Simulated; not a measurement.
# W2B2O8, revPBE with spin-orbit coupling: a self-consistent calculation at fixed positions

Program: an electronic-structure code (development build), plane waves with its own PAW datasets. The cell is a known structure type with other elements put in, at an estimated volume. It was generated, and needn't be a real material.

## Input

Lengths are in Å, energies in eV and positions fractional. Keys for the starting density, mixing and convergence are left out.

```yaml
crystal:
  lattice:
    - [4.553978, 0.0, 0.0]
    - [0.0, 5.562096, 0.0]
    - [-0.025765, 0.0, 4.74584]
  atoms:
    - { symbol: W, position: [0.0, 0.8119, 0.25] }
    - { symbol: W, position: [0.0, 0.1881, 0.75] }
    - { symbol: B, position: [0.5, 0.69182, 0.75] }
    - { symbol: B, position: [0.5, 0.30818, 0.25] }
    - { symbol: O, position: [0.2538, 0.6236, 0.4014] }
    - { symbol: O, position: [0.7462, 0.6236, 0.0986] }
    - { symbol: O, position: [0.7462, 0.3764, 0.5986] }
    - { symbol: O, position: [0.2538, 0.3764, 0.9014] }
    - { symbol: O, position: [0.7835, 0.895, 0.5603] }
    - { symbol: O, position: [0.2165, 0.895, 0.9397] }
    - { symbol: O, position: [0.2165, 0.105, 0.4397] }
    - { symbol: O, position: [0.7835, 0.105, 0.0603] }
kpoints:
  mp_grid: { grid: [4, 3, 4], shift: [0.0, 0.0, 0.5] }
magnetization:
  noncollinear: true
  spin_orbit: true
scf:
  occupations: { method: fermi_dirac }
hamiltonian:
  pseudopotentials: { kind: paw_fr }
  xc: revpbe
total_charge: 1
basis:
  ecutwfc: 420
```

## Result

- Free energy: -25702.6674 eV per cell, -2141.8890 eV per atom (its zero depends on the PAW datasets)
- Energy extrapolated to zero smearing: -25702.6179 eV per cell
- Valence electrons: 81
- k-points at the start of the run: 16
- Spin: spinor wavefunctions, with every site's spin moment under 0.01 μB

Electrons near each atom are the smooth valence density's integral over a sphere (radii in Å: W 1.40, B 1.15, O 0.95). The spheres may overlap, only waves up to 11 Å⁻¹ are summed, and the values aren't ionic charges.

| Atom | Electrons |
|---|---|
| W 1 | 14.38 |
| W 2 | 14.38 |
| B 3 | 1.93 |
| B 4 | 1.93 |
| O 5 | 5.78 |
| O 6 | 5.78 |
| O 7 | 5.78 |
| O 8 | 5.78 |
| O 9 | 5.79 |
| O 10 | 5.79 |
| O 11 | 5.79 |
| O 12 | 5.79 |

Long-wave Fourier components of the smooth valence density, as its integral over the cell times exp(-iG·r), in electrons:

| h k l | d, Å | Re | Im |
|---|---|---|---|
| 0 1 0 | 5.562 | 8.62 | 0.00 |
| 1 0 0 | 4.554 | 20.3 | 0.00 |
| 0 1 1 | 3.610 | 16.7 | 0.00 |
| 0 1 -1 | 3.610 | -16.7 | 0.00 |
| 1 1 0 | 3.524 | 10.7 | 0.00 |
| 1 -1 0 | 3.524 | 10.7 | 0.00 |
| 1 1 -1 | 2.835 | -13.2 | 0.00 |
| 1 -1 -1 | 2.835 | 13.2 | 0.00 |
| 1 1 1 | 2.823 | 12.8 | 0.00 |
| 1 -1 1 | 2.823 | -12.8 | 0.00 |
| 0 2 0 | 2.781 | -6.24 | 0.00 |
| 0 2 1 | 2.399 | -5.59 | 0.00 |
| 0 2 -1 | 2.399 | 5.59 | 0.00 |
| 1 2 0 | 2.373 | -6.03 | 0.00 |

This state isn't known to be the ground state.
